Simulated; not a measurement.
# S6Ba2Ag2Er2, a composed functional: a self-consistent calculation at fixed positions

Program: an electronic-structure code (development build), plane waves with its own PAW datasets. The cell matches entry 1509220 of the Crystallography Open Database, at 1.007 times its volume per atom.

## Input

Lengths are in Å, energies in eV and positions fractional. Keys for the starting density, mixing and convergence are left out.

```yaml
crystal:
  lattice:
    - [0.0, 4.023917, 0.0]
    - [8.691421, -2.011959, 0.0]
    - [1.952181, 0.0, -8.303625]
  atoms:
    - { symbol: S, position: [0.5, 0.0, 0.5] }
    - { symbol: S, position: [0.6764, 0.3528, 0.6986] }
    - { symbol: S, position: [0.3236, 0.6472, 0.3014] }
    - { symbol: S, position: [0.0, 0.0, 0.0] }
    - { symbol: S, position: [0.3263, 0.6526, 0.8683] }
    - { symbol: S, position: [0.6737, 0.3474, 0.1317] }
    - { symbol: Ba, position: [0.136, 0.272, 0.4315] }
    - { symbol: Ba, position: [0.864, 0.728, 0.5685] }
    - { symbol: Ag, position: [0.5138, 0.0276, 0.7911] }
    - { symbol: Ag, position: [0.4862, 0.9724, 0.2089] }
    - { symbol: Er, position: [0.1638, 0.3276, 0.9195] }
    - { symbol: Er, position: [0.8362, 0.6724, 0.0805] }
kpoints:
  mp_grid: { grid: [5, 2, 2], shift: [0.0, 0.0, 0.0] }
magnetization:
  spin_polarized: false
scf:
  occupations: { method: fermi_dirac }
  lower_state_search: "off"
hamiltonian:
  pseudopotentials: { kind: paw }
  xc: { exchange: rpw86, correlation: pbe }
basis:
  ecutwfc: 420
```

## Result

- Free energy: -57107.3637 eV per cell, -4758.9470 eV per atom (its zero depends on the PAW datasets)
- Energy extrapolated to zero smearing: -57106.7643 eV per cell
- Valence electrons: 138
- k-points at the start of the run: 12
- Spin: not polarised

Electrons near each atom are the smooth valence density's integral over a sphere (radii in Å: S 1.32, Ba 1.40, Ag 1.40, Er 1.40). The spheres may overlap, only waves up to 11 Å⁻¹ are summed, and the values aren't ionic charges.

| Atom | Electrons |
|---|---|
| S 1 | 5.42 |
| S 2 | 5.39 |
| S 3 | 5.39 |
| S 4 | 5.37 |
| S 5 | 5.41 |
| S 6 | 5.41 |
| Ba 7 | 7.37 |
| Ba 8 | 7.37 |
| Ag 9 | 17.96 |
| Ag 10 | 17.96 |
| Er 11 | 19.96 |
| Er 12 | 19.96 |

Long-wave Fourier components of the smooth valence density, as its integral over the cell times exp(-iG·r), in electrons:

| h k l | d, Å | Re | Im |
|---|---|---|---|
| 0 1 0 | 8.461 | 11.7 | 0.00 |
| 0 0 1 | 8.304 | 33.5 | 0.00 |
| 0 1 1 | 6.748 | 10.2 | 0.00 |
| 0 1 -1 | 5.346 | -24.8 | 0.00 |
| 0 2 0 | 4.230 | 1.80 | 0.00 |
| 0 2 1 | 4.176 | -5.69 | 0.00 |
| 0 0 2 | 4.152 | -0.11 | 0.00 |
| 0 1 2 | 4.119 | 2.82 | 0.00 |
| 1 -1 0 | 3.915 | -12.5 | 0.00 |
| 1 0 0 | 3.915 | -12.5 | 0.00 |
| 1 0 1 | 3.616 | 14.4 | 0.00 |
| 1 -1 -1 | 3.616 | 14.4 | 0.00 |
| 1 0 -1 | 3.471 | 0.81 | 0.00 |
| 1 -1 1 | 3.471 | 0.81 | 0.00 |

This state isn't known to be the ground state.
